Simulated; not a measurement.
# Cl2Li2O4H8, PBEsol: a self-consistent calculation at fixed positions

Program: an electronic-structure code (development build), plane waves with its own PAW datasets. The cell is a known structure type with other elements put in, at an estimated volume. It was generated, and needn't be a real material.

## Input

Lengths are in Å, energies in eV and positions fractional. Keys for the starting density, mixing and convergence are left out.

```yaml
crystal:
  lattice:
    - [5.111184, 0.0, 0.0]
    - [2.503281, 5.903099, 0.0]
    - [1.053331, 2.895119, 5.759725]
  atoms:
    - { symbol: Cl, position: [0.25309, 0.13252, 0.22338] }
    - { symbol: Cl, position: [0.74691, 0.86748, 0.77662] }
    - { symbol: Li, position: [0.297, 0.406, 0.48] }
    - { symbol: Li, position: [0.703, 0.594, 0.52] }
    - { symbol: O, position: [0.985, 0.7067, 0.308] }
    - { symbol: O, position: [0.015, 0.2933, 0.692] }
    - { symbol: O, position: [0.606, 0.4825, 0.3072] }
    - { symbol: O, position: [0.394, 0.5175, 0.6928] }
    - { symbol: H, position: [0.979161, 0.710554, 0.167861] }
    - { symbol: H, position: [0.020839, 0.289446, 0.832139] }
    - { symbol: H, position: [0.071801, 0.81468, 0.287168] }
    - { symbol: H, position: [0.928199, 0.18532, 0.712832] }
    - { symbol: H, position: [0.564661, 0.62891, 0.172618] }
    - { symbol: H, position: [0.435339, 0.37109, 0.827382] }
    - { symbol: H, position: [0.72709, 0.363156, 0.263887] }
    - { symbol: H, position: [0.27291, 0.636844, 0.736113] }
kpoints:
  mp_grid: { grid: [4, 4, 3], shift: [0.5, 0.5, 0.0] }
magnetization:
  spin_polarized: false
scf:
  occupations: { method: fermi_dirac, width: 0.0279 }
  lower_state_search: "off"
hamiltonian:
  pseudopotentials: { kind: paw }
  xc: pbesol
basis:
  ecutwfc: 420
```

## Result

- Free energy: -4904.1425 eV per cell, -306.5089 eV per atom (its zero depends on the PAW datasets)
- Energy extrapolated to zero smearing: -4904.1425 eV per cell
- Valence electrons: 52
- k-points at the start of the run: 24
- Spin: not polarised

Electrons near each atom are the smooth valence density's integral over a sphere (radii in Å: Cl 1.28, Li 1.40, O 0.95, H 0.66). The spheres may overlap, only waves up to 11 Å⁻¹ are summed, and the values aren't ionic charges.

| Atom | Electrons |
|---|---|
| Cl 1 | 6.17 |
| Cl 2 | 6.17 |
| Li 3 | 3.77 |
| Li 4 | 3.77 |
| O 5 | 6.14 |
| O 6 | 6.14 |
| O 7 | 6.14 |
| O 8 | 6.14 |
| H 9 | 1.21 |
| H 10 | 1.21 |
| H 11 | 1.21 |
| H 12 | 1.21 |
| H 13 | 1.21 |
| H 14 | 1.21 |
| H 15 | 1.20 |
| H 16 | 1.20 |

Long-wave Fourier components of the smooth valence density, as its integral over the cell times exp(-iG·r), in electrons:

| h k l | d, Å | Re | Im |
|---|---|---|---|
| 0 0 1 | 5.760 | -9.94 | 0.00 |
| 0 1 0 | 5.274 | -12.0 | 0.00 |
| 0 1 1 | 5.232 | 12.0 | 0.00 |
| 1 0 0 | 4.704 | 1.90 | 0.00 |
| 1 1 0 | 4.384 | -1.97 | 0.00 |
| 1 1 1 | 4.277 | -4.16 | 0.00 |
| 1 0 -1 | 3.694 | 1.70 | 0.00 |
| 1 0 1 | 3.595 | -1.21 | 0.00 |
| 0 1 -1 | 3.233 | 4.62 | 0.00 |
| 0 1 2 | 3.204 | -3.83 | 0.00 |
| 1 2 1 | 3.104 | 1.46 | 0.00 |
| 1 -1 -1 | 3.032 | 17.9 | 0.00 |
| 1 1 -1 | 3.019 | -1.14 | 0.00 |
| 1 -1 0 | 3.011 | 13.2 | 0.00 |

This state isn't known to be the ground state.
